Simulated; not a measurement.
# C8U4Mo4, PBE: a self-consistent calculation at fixed positions

Program: an electronic-structure code (development build), plane waves with its own PAW datasets. The cell matches entry 2310550 of the Crystallography Open Database, at 1.010 times its volume per atom.

## Input

Lengths are in Å, energies in eV and positions fractional. Keys for the starting density, mixing and convergence are left out.

```yaml
crystal:
  lattice:
    - [5.643392, 0.0, 0.0]
    - [0.0, 3.259623, 0.0]
    - [0.0, 0.0, 11.015901]
  atoms:
    - { symbol: C, position: [0.153, 0.25, 0.752] }
    - { symbol: C, position: [0.347, 0.75, 0.252] }
    - { symbol: C, position: [0.653, 0.25, 0.748] }
    - { symbol: C, position: [0.847, 0.75, 0.248] }
    - { symbol: C, position: [0.751, 0.25, 0.005] }
    - { symbol: C, position: [0.749, 0.75, 0.505] }
    - { symbol: C, position: [0.251, 0.25, 0.495] }
    - { symbol: C, position: [0.249, 0.75, 0.995] }
    - { symbol: U, position: [0.0819, 0.25, 0.1521] }
    - { symbol: U, position: [0.4181, 0.75, 0.6521] }
    - { symbol: U, position: [0.5819, 0.25, 0.3479] }
    - { symbol: U, position: [0.9181, 0.75, 0.8479] }
    - { symbol: Mo, position: [0.4191, 0.25, 0.8986] }
    - { symbol: Mo, position: [0.0809, 0.75, 0.3986] }
    - { symbol: Mo, position: [0.9191, 0.25, 0.6014] }
    - { symbol: Mo, position: [0.5809, 0.75, 0.1014] }
kpoints:
  mp_grid: { grid: [3, 6, 2], shift: [0.0, 0.0, 0.5] }
magnetization:
  spin_polarized: false
scf:
  occupations: { method: fermi_dirac }
  lower_state_search: "off"
hamiltonian:
  pseudopotentials: { kind: paw }
  xc: pbe
basis:
  ecutwfc: 420
```

## Result

- Free energy: -78198.3486 eV per cell, -4887.3968 eV per atom (its zero depends on the PAW datasets)
- Energy extrapolated to zero smearing: -78198.0987 eV per cell
- Valence electrons: 144
- k-points at the start of the run: 8
- Spin: not polarised

Electrons near each atom are the smooth valence density's integral over a sphere (radii in Å: C 1.06, U 1.40, Mo 1.40). The spheres may overlap, only waves up to 11 Å⁻¹ are summed, and the values aren't ionic charges.

| Atom | Electrons |
|---|---|
| C 1 | 4.02 |
| C 2 | 4.02 |
| C 3 | 4.02 |
| C 4 | 4.02 |
| C 5 | 3.87 |
| C 6 | 3.87 |
| C 7 | 3.87 |
| C 8 | 3.87 |
| U 9 | 11.14 |
| U 10 | 11.14 |
| U 11 | 11.14 |
| U 12 | 11.14 |
| Mo 13 | 13.00 |
| Mo 14 | 13.00 |
| Mo 15 | 13.00 |
| Mo 16 | 13.00 |

Long-wave Fourier components of the smooth valence density, as the integral over the cell of the density times exp(-iG·r), in electrons:

| h k l | d, Å | Re | Im |
|---|---|---|---|
| 0 0 2 | 5.508 | -0.51 | 0.00 |
| 1 0 1 | 5.023 | -11.3 | 0.00 |
| 1 0 -1 | 5.023 | -11.3 | 0.00 |
| 1 0 2 | 3.942 | 4.43 | 0.00 |
| 1 0 -2 | 3.942 | -4.43 | 0.00 |
| 0 1 1 | 3.126 | 9.74 | 0.00 |
| 0 1 -1 | 3.126 | -9.74 | 0.00 |
| 1 0 3 | 3.078 | -9.89 | 0.00 |
| 1 0 -3 | 3.078 | -9.89 | 0.00 |
| 2 0 0 | 2.822 | 13.2 | 0.00 |
| 0 0 4 | 2.754 | -20.1 | 0.00 |
| 1 1 1 | 2.734 | -7.53 | 0.00 |
| 1 1 -1 | 2.734 | -7.53 | 0.00 |
| 1 -1 1 | 2.734 | 7.53 | 0.00 |

This state isn't known to be the ground state.
